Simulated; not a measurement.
# Mg3As2Cd, a composed functional: a self-consistent calculation at fixed positions

Program: an electronic-structure code (development build), plane waves with its own PAW datasets. The cell is a crystal's, with a point defect. It was generated, and needn't be a real material.

## Input

Lengths are in Å, energies in eV and positions fractional. Keys for the starting density, mixing and convergence are left out.

```yaml
crystal:
  lattice:
    - [2.351151, 3.771035, -0.101857]
    - [-2.312115, 3.748497, -0.017191]
    - [-0.13379, -0.108612, 7.26137]
  atoms:
    - { symbol: Mg, position: [0.978405, 0.995435, 0.989114] }
    - { symbol: As, position: [0.33513, 0.325301, 0.248497] }
    - { symbol: As, position: [0.638391, 0.673029, 0.765105] }
    - { symbol: Mg, position: [0.307977, 0.344839, 0.630143] }
    - { symbol: Mg, position: [0.697514, 0.618013, 0.35768] }
    - { symbol: Cd, position: [0.027642, 0.050234, 0.420016] }
kpoints:
  mp_grid: { grid: [5, 5, 3], shift: [0.0, 0.5, 0.5] }
magnetization:
  spin_polarized: false
scf:
  occupations: { method: fermi_dirac }
  lower_state_search: "off"
hamiltonian:
  pseudopotentials: { kind: paw }
  xc: { exchange: { slater: 0.57, pbe: 0.43 }, correlation: lyp }
basis:
  ecutwfc: 420
```

## Result

- Free energy: -23433.2380 eV per cell, -3905.5397 eV per atom (its zero depends on the PAW datasets)
- Energy extrapolated to zero smearing: -23433.2049 eV per cell
- Valence electrons: 80
- k-points at the start of the run: 38
- Spin: not polarised

Electrons near each atom are the smooth valence density's integral over a sphere (radii in Å: Mg 1.40, As 1.40, Cd 1.40). The spheres may overlap, only waves up to 11 Å⁻¹ are summed, and the values aren't ionic charges.

| Atom | Electrons |
|---|---|
| Mg 1 | 8.69 |
| As 2 | 14.16 |
| As 3 | 14.01 |
| Mg 4 | 9.01 |
| Mg 5 | 9.29 |
| Cd 6 | 19.08 |

Long-wave Fourier components of the smooth valence density, as its integral over the cell times exp(-iG·r), in electrons:

| h k l | d, Å | Re | Im |
|---|---|---|---|
| 0 0 1 | 7.255 | -17.7 | -8.75 |
| 1 0 0 | 3.978 | 4.26 | -2.61 |
| 0 1 0 | 3.945 | 1.59 | -5.87 |
| 1 1 0 | 3.758 | 3.12 | -7.62 |
| 0 0 2 | 3.628 | -8.86 | 15.5 |
| 1 0 -1 | 3.559 | 5.87 | 12.4 |
| 0 1 1 | 3.487 | -12.3 | 1.12 |
| 0 1 -1 | 3.445 | 14.3 | 11.1 |
| 1 0 1 | 3.420 | -11.1 | -3.70 |
| 1 1 -1 | 3.380 | -5.72 | 11.1 |
| 1 1 1 | 3.296 | 6.43 | 1.70 |
| 1 0 -2 | 2.745 | 37.2 | -10.8 |
| 0 1 2 | 2.690 | 14.3 | 6.67 |
| 0 1 -2 | 2.651 | 30.9 | -11.2 |

This state isn't known to be the ground state.
